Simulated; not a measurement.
# MgRh6As4, a composed functional: a self-consistent calculation at fixed positions

Program: an electronic-structure code (development build), plane waves with its own PAW datasets. The cell is strained, with displaced atoms. It was generated, and needn't be a real material.

## Input

Lengths are in Å, energies in eV and positions fractional. Keys for the starting density, mixing and convergence are left out.

```yaml
crystal:
  lattice:
    - [3.556368, 6.268542, -0.229944]
    - [-3.736502, 6.372543, -0.130979]
    - [-0.049163, -0.103516, 3.68126]
  atoms:
    - { symbol: Mg, position: [0.002659, 0.993835, 0.977375] }
    - { symbol: Rh, position: [0.534261, 0.92659, 0.011846] }
    - { symbol: Rh, position: [0.939057, 0.523944, 0.011842] }
    - { symbol: Rh, position: [0.533193, 0.533148, 0.986755] }
    - { symbol: Rh, position: [0.190024, 0.619914, 0.494788] }
    - { symbol: Rh, position: [0.60805, 0.196697, 0.499933] }
    - { symbol: Rh, position: [0.202997, 0.195739, 0.497165] }
    - { symbol: As, position: [0.341957, 0.323702, 0.999889] }
    - { symbol: As, position: [0.804358, 0.378106, 0.500083] }
    - { symbol: As, position: [0.378591, 0.807471, 0.479157] }
    - { symbol: As, position: [0.815325, 0.803815, 0.48934] }
kpoints:
  mp_grid: { grid: [3, 3, 5], shift: [0.0, 0.5, 0.0] }
magnetization:
  spin_polarized: false
scf:
  occupations: { method: fermi_dirac }
  lower_state_search: "off"
hamiltonian:
  pseudopotentials: { kind: paw }
  xc:
    exchange: { pbe: { weight: 1.0, kappa: 0.471, mu: 0.1677 } }
    correlation: lyp
basis:
  ecutwfc: 420
```

## Result

- Free energy: -59354.3106 eV per cell, -5395.8464 eV per atom (its zero depends on the PAW datasets)
- Energy extrapolated to zero smearing: -59354.2240 eV per cell
- Valence electrons: 172
- k-points at the start of the run: 23
- Spin: not polarised

Electrons near each atom are the smooth valence density's integral over a sphere (radii in Å: Mg 1.40, Rh 1.40, As 1.40). The spheres may overlap, only waves up to 11 Å⁻¹ are summed, and the values aren't ionic charges.

| Atom | Electrons |
|---|---|
| Mg 1 | 8.83 |
| Rh 2 | 16.46 |
| Rh 3 | 16.45 |
| Rh 4 | 16.49 |
| Rh 5 | 16.50 |
| Rh 6 | 16.50 |
| Rh 7 | 16.46 |
| As 8 | 14.66 |
| As 9 | 14.49 |
| As 10 | 14.49 |
| As 11 | 14.50 |

Long-wave Fourier components of the smooth valence density, as its integral over the cell times exp(-iG·r), in electrons:

| h k l | d, Å | Re | Im |
|---|---|---|---|
| 0 1 0 | 6.394 | -14.9 | -1.80 |
| 1 1 0 | 6.311 | -14.0 | 2.35 |
| 1 0 0 | 6.232 | -15.6 | -2.73 |
| 1 2 0 | 3.692 | -6.57 | 2.40 |
| 0 0 1 | 3.676 | -14.9 | -2.57 |
| 1 -1 0 | 3.644 | -7.45 | -3.10 |
| 2 1 0 | 3.598 | -6.34 | 1.79 |
| 1 1 -1 | 3.258 | -8.90 | -6.86 |
| 1 0 -1 | 3.241 | -8.57 | 1.41 |
| 0 2 0 | 3.197 | -3.70 | 8.41 |
| 0 1 -1 | 3.193 | -10.7 | 1.59 |
| 0 1 1 | 3.181 | -6.17 | 0.92 |
| 2 2 0 | 3.155 | 2.67 | -6.72 |
| 2 0 0 | 3.116 | 1.67 | 7.36 |

This state isn't known to be the ground state.
